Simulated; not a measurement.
# I4O4Cl3, RPBE: a self-consistent calculation at fixed positions

Program: an electronic-structure code (development build), plane waves with its own PAW datasets. The cell is a crystal's, with a point defect. It was generated, and needn't be a real material.

## Input

Lengths are in Å, energies in eV and positions fractional. Keys for the starting density, mixing and convergence are left out.

```yaml
crystal:
  lattice:
    - [4.098185, 3.595351, -0.027287]
    - [-3.866017, 3.327465, 0.146995]
    - [-0.17321, 0.137275, 7.762757]
  atoms:
    - { symbol: I, position: [0.253077, 0.255691, 0.125296] }
    - { symbol: I, position: [0.778431, 0.739465, 0.125074] }
    - { symbol: I, position: [0.742853, 0.261088, 0.885485] }
    - { symbol: I, position: [0.291613, 0.733013, 0.86661] }
    - { symbol: O, position: [0.991849, 0.97518, 0.987206] }
    - { symbol: O, position: [0.493874, 0.48275, 0.996317] }
    - { symbol: O, position: [0.46769, 0.01258, 0.039782] }
    - { symbol: O, position: [0.957068, 0.559223, 0.027406] }
    - { symbol: Cl, position: [0.989005, 0.994582, 0.32164] }
    - { symbol: Cl, position: [0.512458, 0.500312, 0.334648] }
    - { symbol: Cl, position: [0.984415, 0.506316, 0.649572] }
kpoints:
  mp_grid: { grid: [4, 4, 3], shift: [0.5, 0.0, 0.5] }
magnetization:
  spin_polarized: false
scf:
  occupations: { method: gaussian, width: 0.0262 }
  lower_state_search: "off"
hamiltonian:
  pseudopotentials: { kind: paw }
  xc: rpbe
basis:
  ecutwfc: 420
```

## Result

- Free energy: -35585.5096 eV per cell, -3235.0463 eV per atom (its zero depends on the PAW datasets)
- Energy extrapolated to zero smearing: -35585.5085 eV per cell
- Valence electrons: 113
- k-points at the start of the run: 24
- Spin: not polarised

Electrons near each atom are the smooth valence density's integral over a sphere (radii in Å: I 1.40, O 0.95, Cl 1.28). The spheres may overlap, only waves up to 11 Å⁻¹ are summed, and the values aren't ionic charges.

| Atom | Electrons |
|---|---|
| I 1 | 15.79 |
| I 2 | 16.68 |
| I 3 | 15.33 |
| I 4 | 15.35 |
| O 5 | 5.89 |
| O 6 | 5.98 |
| O 7 | 5.79 |
| O 8 | 6.12 |
| Cl 9 | 6.53 |
| Cl 10 | 6.43 |
| Cl 11 | 6.27 |

Long-wave Fourier components of the smooth valence density, as its integral over the cell times exp(-iG·r), in electrons:

| h k l | d, Å | Re | Im |
|---|---|---|---|
| 0 0 1 | 7.753 | 56.4 | -7.84 |
| 1 0 0 | 5.398 | 3.42 | 1.95 |
| 0 1 0 | 5.045 | -8.90 | 2.14 |
| 1 0 -1 | 4.435 | -4.56 | 0.66 |
| 1 0 1 | 4.426 | -2.84 | 1.14 |
| 0 1 1 | 4.342 | 0.09 | -4.63 |
| 0 1 -1 | 4.124 | 1.98 | 5.30 |
| 1 -1 0 | 3.972 | 6.24 | -5.76 |
| 0 0 2 | 3.877 | 12.6 | 0.15 |
| 1 -1 -1 | 3.603 | 4.33 | 35.7 |
| 1 -1 1 | 3.471 | -4.56 | -43.5 |
| 1 1 0 | 3.454 | 4.01 | 1.27 |
| 1 1 1 | 3.200 | 1.57 | 23.8 |
| 0 1 2 | 3.161 | 0.73 | 1.11 |

This state isn't known to be the ground state.
